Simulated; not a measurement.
# TeAg, a composed functional: a self-consistent calculation at fixed positions

Program: an electronic-structure code (development build), plane waves with its own PAW datasets. The cell is a known structure type with other elements put in, then strained and with its atoms displaced. It was generated, and needn't be a real material.

## Input

Lengths are in Å, energies in eV and positions fractional. Keys for the starting density, mixing and convergence are left out.

```yaml
crystal:
  lattice:
    - [-0.014803, 2.910062, 2.894123]
    - [2.924943, -0.016454, 2.895774]
    - [2.920899, 2.907668, -0.01241]
  atoms:
    - { symbol: Te, position: [0.49386, 0.503233, 0.512916] }
    - { symbol: Ag, position: [0.002384, 0.980619, 0.015101] }
kpoints:
  mp_grid: { grid: [3, 3, 3], shift: [0, 0, 0] }
magnetization:
  spin_polarized: false
scf:
  occupations: { method: fermi_dirac, width: 0.0148 }
hamiltonian:
  pseudopotentials: { kind: paw }
  xc: { preset: r2scan0, exx: 0.18 }
basis:
  ecutwfc: 500
```

## Result

The hybrid ran on the mesh above. Its free energy and density were then corrected to a 5×5×5 mesh, by adding the change that an r2SCAN run showed between the two meshes.

- Free energy: -14598.2897 eV per cell, -7299.1448 eV per atom (its zero depends on the PAW datasets)
- Valence electrons: 35
- k-points at the start of the run: 14
- Spin: not polarised

Electrons near each atom are the smooth valence density's integral over a sphere (radii in Å: Te 1.40, Ag 1.40). The spheres may overlap, only waves up to 11 Å⁻¹ are summed, and the values aren't ionic charges.

| Atom | Electrons |
|---|---|
| Te 1 | 14.06 |
| Ag 2 | 18.02 |

Long-wave Fourier components of the smooth valence density, as the integral over the cell of the density times exp(-iG·r), in electrons:

| h k l | d, Å | Re | Im |
|---|---|---|---|
| 0 1 0 | 3.376 | 3.26 | 1.87 |
| 1 0 0 | 3.373 | 3.37 | -0.60 |
| 0 0 1 | 3.370 | 3.30 | -0.46 |
| 1 1 1 | 3.350 | 3.35 | 0.81 |
| 0 1 1 | 2.930 | 21.5 | -0.58 |
| 1 0 1 | 2.917 | 21.4 | -1.75 |
| 1 1 0 | 2.901 | 21.3 | 1.49 |
| 1 -1 0 | 2.074 | 14.9 | -0.84 |
| 1 0 -1 | 2.066 | 14.9 | 1.44 |
| 0 1 -1 | 2.062 | 14.8 | 2.26 |
| 1 1 2 | 2.061 | 14.9 | -1.62 |
| 1 2 1 | 2.058 | 14.8 | 0.65 |
| 2 1 1 | 2.052 | 14.9 | -0.18 |
| 1 -1 -1 | 1.769 | 2.03 | -0.98 |

This state isn't known to be the ground state.
